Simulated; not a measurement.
# Ta2Al6, r2SCAN: a self-consistent calculation at fixed positions

Program: an electronic-structure code (development build), plane waves with its own PAW datasets. The cell is a crystal's, with a point defect. It was generated, and needn't be a real material.

## Input

Lengths are in Å, energies in eV and positions fractional. Keys for the starting density, mixing and convergence are left out.

```yaml
crystal:
  lattice:
    - [-2.021994, 5.90816, 4.3236]
    - [3.787884, -0.069543, -0.021353]
    - [1.882907, 1.864109, -4.244103]
  atoms:
    - { symbol: Ta, position: [0.234803, 0.480531, 0.243916] }
    - { symbol: Al, position: [0.731571, 0.525285, 0.736656] }
    - { symbol: Al, position: [0.985211, 0.008227, 0.973117] }
    - { symbol: Al, position: [0.488438, 0.999328, 0.491422] }
    - { symbol: Al, position: [0.35821, 0.247373, 0.866971] }
    - { symbol: Al, position: [0.877396, 0.242132, 0.374897] }
    - { symbol: Ta, position: [0.123655, 0.760072, 0.628641] }
    - { symbol: Al, position: [0.633216, 0.76162, 0.126641] }
kpoints:
  mp_grid: { grid: [3, 5, 4], shift: [0.5, 0.5, 0.0] }
magnetization:
  spin_polarized: false
scf:
  occupations: { method: fermi_dirac }
  lower_state_search: "off"
hamiltonian:
  pseudopotentials: { kind: paw }
  xc: r2scan
basis:
  ecutwfc: 500
```

## Result

- Free energy: -23131.2892 eV per cell, -2891.4111 eV per atom (its zero depends on the PAW datasets)
- Energy extrapolated to zero smearing: -23131.2245 eV per cell
- Valence electrons: 44
- k-points at the start of the run: 31
- Spin: not polarised

Electrons near each atom are the smooth valence density's integral over a sphere (radii in Å: Ta 1.40, Al 1.40). The spheres may overlap, only waves up to 11 Å⁻¹ are summed, and the values aren't ionic charges.

| Atom | Electrons |
|---|---|
| Ta 1 | 11.42 |
| Al 2 | 2.26 |
| Al 3 | 2.44 |
| Al 4 | 2.34 |
| Al 5 | 2.45 |
| Al 6 | 2.40 |
| Ta 7 | 11.48 |
| Al 8 | 2.21 |

Long-wave Fourier components of the smooth valence density, as its integral over the cell times exp(-iG·r), in electrons:

| h k l | d, Å | Re | Im |
|---|---|---|---|
| 1 0 0 | 7.120 | 7.65 | -15.5 |
| 0 0 1 | 4.536 | -5.31 | -1.94 |
| 1 0 -1 | 4.252 | -0.02 | 0.18 |
| 2 0 0 | 3.560 | -7.01 | -8.43 |
| 1 0 1 | 3.506 | -6.49 | 6.01 |
| 1 -1 -1 | 3.473 | -7.60 | 7.12 |
| 0 1 0 | 3.445 | -6.08 | 5.92 |
| 1 -1 0 | 3.371 | -3.88 | 1.81 |
| 0 1 1 | 3.293 | -6.32 | 2.31 |
| 2 0 -1 | 3.140 | -3.83 | -1.96 |
| 2 -1 -1 | 2.974 | 3.66 | 10.7 |
| 1 1 0 | 2.887 | 2.94 | 9.61 |
| 2 -1 0 | 2.761 | -0.04 | 0.18 |
| 1 1 1 | 2.663 | -0.16 | 1.97 |

This state isn't known to be the ground state.
